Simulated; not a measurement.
# Ba2CaMoO5, a composed functional: a self-consistent calculation at fixed positions

Program: an electronic-structure code (development build), plane waves with its own PAW datasets. The cell is a crystal's, with a point defect. It was generated, and needn't be a real material.

## Input

Lengths are in Å, energies in eV and positions fractional. Keys for the starting density, mixing and convergence are left out.

```yaml
crystal:
  lattice:
    - [-0.001758, 4.173185, 4.177618]
    - [4.168172, -0.006163, 4.182023]
    - [4.162443, 4.171862, -0.000435]
  atoms:
    - { symbol: Ba, position: [0.273483, 0.2494, 0.217082] }
    - { symbol: Ba, position: [0.669857, 0.824307, 0.789944] }
    - { symbol: Ca, position: [0.015866, 0.969391, 0.03339] }
    - { symbol: Mo, position: [0.505263, 0.493311, 0.533635] }
    - { symbol: O, position: [0.271909, 0.709221, 0.257946] }
    - { symbol: O, position: [0.243508, 0.721649, 0.743827] }
    - { symbol: O, position: [0.74148, 0.254767, 0.68439] }
    - { symbol: O, position: [0.273474, 0.244258, 0.75304] }
    - { symbol: O, position: [0.727957, 0.708799, 0.276417] }
kpoints:
  mp_grid: { grid: [4, 4, 4], shift: [0.0, 0.5, 0.0] }
magnetization:
  spin_polarized: false
scf:
  occupations: { method: fermi_dirac }
  lower_state_search: "off"
hamiltonian:
  pseudopotentials: { kind: paw }
  xc: { exchange: { rpw86: 0.73, b88: 0.27 }, correlation: pbe }
total_charge: -2
basis:
  ecutwfc: 420
```

## Result

- Free energy: -21658.1934 eV per cell, -2406.4659 eV per atom (its zero depends on the PAW datasets)
- Energy extrapolated to zero smearing: -21658.1081 eV per cell
- Valence electrons: 76
- k-points at the start of the run: 32
- Spin: not polarised

Electrons near each atom are the smooth valence density's integral over a sphere (radii in Å: Ba 1.40, Ca 1.40, Mo 1.40, O 0.95). The spheres may overlap, only waves up to 11 Å⁻¹ are summed, and the values aren't ionic charges.

| Atom | Electrons |
|---|---|
| Ba 1 | 7.54 |
| Ba 2 | 7.62 |
| Ca 3 | 9.10 |
| Mo 4 | 14.53 |
| O 5 | 5.76 |
| O 6 | 5.81 |
| O 7 | 5.98 |
| O 8 | 5.78 |
| O 9 | 5.81 |

Long-wave Fourier components of the smooth valence density, as its integral over the cell times exp(-iG·r), in electrons:

| h k l | d, Å | Re | Im |
|---|---|---|---|
| 0 1 0 | 4.826 | -4.04 | 5.30 |
| 1 0 0 | 4.819 | -9.46 | -6.49 |
| 0 0 1 | 4.817 | -3.56 | 5.46 |
| 1 1 1 | 4.816 | -9.90 | 5.72 |
| 1 1 0 | 4.180 | 11.8 | 1.84 |
| 1 0 1 | 4.176 | 11.8 | -8.29 |
| 0 1 1 | 4.166 | 22.7 | 3.24 |
| 0 1 -1 | 2.956 | 6.58 | 1.82 |
| 2 1 1 | 2.953 | 6.74 | -3.15 |
| 1 2 1 | 2.952 | 14.7 | -2.99 |
| 1 -1 0 | 2.952 | 13.9 | 0.57 |
| 1 0 -1 | 2.949 | 13.8 | 0.24 |
| 1 1 2 | 2.947 | 15.3 | -10.6 |
| 1 2 0 | 2.522 | -2.54 | 5.40 |

This state isn't known to be the ground state.
